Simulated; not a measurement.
# Ge2As2, a composed functional: a self-consistent calculation at fixed positions

Program: an electronic-structure code (development build), plane waves with its own PAW datasets. The cell is a crystal's, with a point defect. It was generated, and needn't be a real material.

## Input

Lengths are in Å, energies in eV and positions fractional. Keys for the starting density, mixing and convergence are left out.

```yaml
crystal:
  lattice:
    - [-1.868482, 1.891258, 2.852589]
    - [3.685861, -0.044209, -0.004392]
    - [1.780064, 5.615331, -2.871683]
  atoms:
    - { symbol: Ge, position: [0.176158, 0.438975, 0.28573] }
    - { symbol: As, position: [0.607073, 0.357941, 0.815399] }
    - { symbol: Ge, position: [0.957763, 0.945402, 0.013993] }
    - { symbol: As, position: [0.495294, 0.029826, 0.51236] }
kpoints:
  mp_grid: { grid: [5, 6, 3], shift: [0.5, 0.5, 0.5] }
magnetization:
  spin_polarized: false
scf:
  occupations: { method: fermi_dirac }
  lower_state_search: "off"
hamiltonian:
  pseudopotentials: { kind: paw }
  xc: { exchange: r2scan, correlation: pbe }
basis:
  ecutwfc: 500
```

## Result

- Free energy: -18331.9267 eV per cell, -4582.9817 eV per atom (its zero depends on the PAW datasets)
- Energy extrapolated to zero smearing: -18331.9139 eV per cell
- Valence electrons: 58
- k-points at the start of the run: 45
- Spin: not polarised

Electrons near each atom are the smooth valence density's integral over a sphere (radii in Å: Ge 1.40, As 1.40). The spheres may overlap, only waves up to 11 Å⁻¹ are summed, and the values aren't ionic charges.

| Atom | Electrons |
|---|---|
| Ge 1 | 12.92 |
| As 2 | 14.19 |
| Ge 3 | 13.03 |
| As 4 | 14.10 |

Long-wave Fourier components of the smooth valence density, as its integral over the cell times exp(-iG·r), in electrons:

| h k l | d, Å | Re | Im |
|---|---|---|---|
| 0 0 1 | 6.287 | 1.68 | -0.01 |
| 1 0 0 | 3.388 | -4.67 | -0.08 |
| 1 -1 0 | 3.205 | -1.00 | -3.52 |
| 0 1 1 | 3.146 | 2.83 | 5.79 |
| 0 0 2 | 3.143 | 4.04 | 8.54 |
| 1 0 1 | 3.128 | 1.32 | -5.91 |
| 1 -1 -1 | 3.100 | 0.90 | -4.01 |
| 0 1 0 | 3.093 | 3.77 | -10.2 |
| 1 0 -1 | 2.855 | 28.2 | 19.6 |
| 1 -1 1 | 2.661 | 35.3 | -5.12 |
| 0 1 2 | 2.599 | 35.1 | -1.51 |
| 0 1 -1 | 2.510 | -4.45 | -0.19 |
| 1 -1 -2 | 2.489 | -1.77 | -3.81 |
| 1 0 2 | 2.441 | 0.36 | 1.64 |

This state isn't known to be the ground state.
